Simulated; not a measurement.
# Al2B2Zn6, r2SCAN: a self-consistent calculation at fixed positions

Program: an electronic-structure code (development build), plane waves with its own PAW datasets. The cell is a known structure type with other elements put in, at an estimated volume. It was generated, and needn't be a real material.

## Input

Lengths are in Å, energies in eV and positions fractional. Keys for the starting density, mixing and convergence are left out.

```yaml
crystal:
  lattice:
    - [5.211755, 0.0, 0.0]
    - [-2.605878, 4.513519, 0.0]
    - [-2.605878, 1.504506, 5.349375]
  atoms:
    - { symbol: Al, position: [0.0, 0.0, 0.0] }
    - { symbol: Al, position: [0.5, 0.5, 0.5] }
    - { symbol: B, position: [0.25, 0.75, 0.75] }
    - { symbol: B, position: [0.75, 0.25, 0.25] }
    - { symbol: Zn, position: [0.94064, 0.75, 0.75] }
    - { symbol: Zn, position: [0.25, 0.44064, 0.75] }
    - { symbol: Zn, position: [0.55936, 0.05936, 0.75] }
    - { symbol: Zn, position: [0.05936, 0.25, 0.25] }
    - { symbol: Zn, position: [0.75, 0.55936, 0.25] }
    - { symbol: Zn, position: [0.44064, 0.94064, 0.25] }
kpoints:
  mp_grid: { grid: [4, 4, 4], shift: [0.0, 0.0, 0.5] }
magnetization:
  spin_polarized: false
scf:
  occupations: { method: fermi_dirac }
  lower_state_search: "off"
hamiltonian:
  pseudopotentials: { kind: paw }
  xc: r2scan
basis:
  ecutwfc: 500
```

## Result

- Free energy: -21326.4661 eV per cell, -2132.6466 eV per atom (its zero depends on the PAW datasets)
- Energy extrapolated to zero smearing: -21326.4099 eV per cell
- Valence electrons: 84
- k-points at the start of the run: 10
- Spin: not polarised

Electrons near each atom are the smooth valence density's integral over a sphere (radii in Å: Al 1.40, B 1.15, Zn 1.40). The spheres may overlap, only waves up to 11 Å⁻¹ are summed, and the values aren't ionic charges.

| Atom | Electrons |
|---|---|
| Al 1 | 3.01 |
| Al 2 | 3.01 |
| B 3 | 4.26 |
| B 4 | 4.26 |
| Zn 5 | 12.17 |
| Zn 6 | 12.17 |
| Zn 7 | 12.17 |
| Zn 8 | 12.17 |
| Zn 9 | 12.17 |
| Zn 10 | 12.17 |

Long-wave Fourier components of the smooth valence density, as its integral over the cell times exp(-iG·r), in electrons:

| h k l | d, Å | Re | Im |
|---|---|---|---|
| 0 1 1 | 3.934 | -6.83 | 0.00 |
| 1 0 -1 | 3.934 | -6.83 | 0.00 |
| 1 -1 0 | 3.934 | -6.83 | 0.00 |
| 0 1 -1 | 2.999 | 8.76 | 0.00 |
| 1 0 1 | 2.999 | 8.76 | 0.00 |
| 1 -1 -2 | 2.999 | 8.76 | 0.00 |
| 0 0 2 | 2.675 | -49.2 | 0.00 |
| 1 1 0 | 2.606 | -19.7 | 0.00 |
| 1 -2 -1 | 2.606 | -19.7 | 0.00 |
| 2 -1 -1 | 2.606 | -19.7 | 0.00 |
| 1 1 -1 | 2.343 | 36.3 | 0.00 |
| 1 1 1 | 2.343 | -36.3 | 0.00 |
| 1 -2 0 | 2.343 | -36.3 | 0.00 |
| 1 -2 -2 | 2.343 | 36.3 | 0.00 |

This state isn't known to be the ground state.
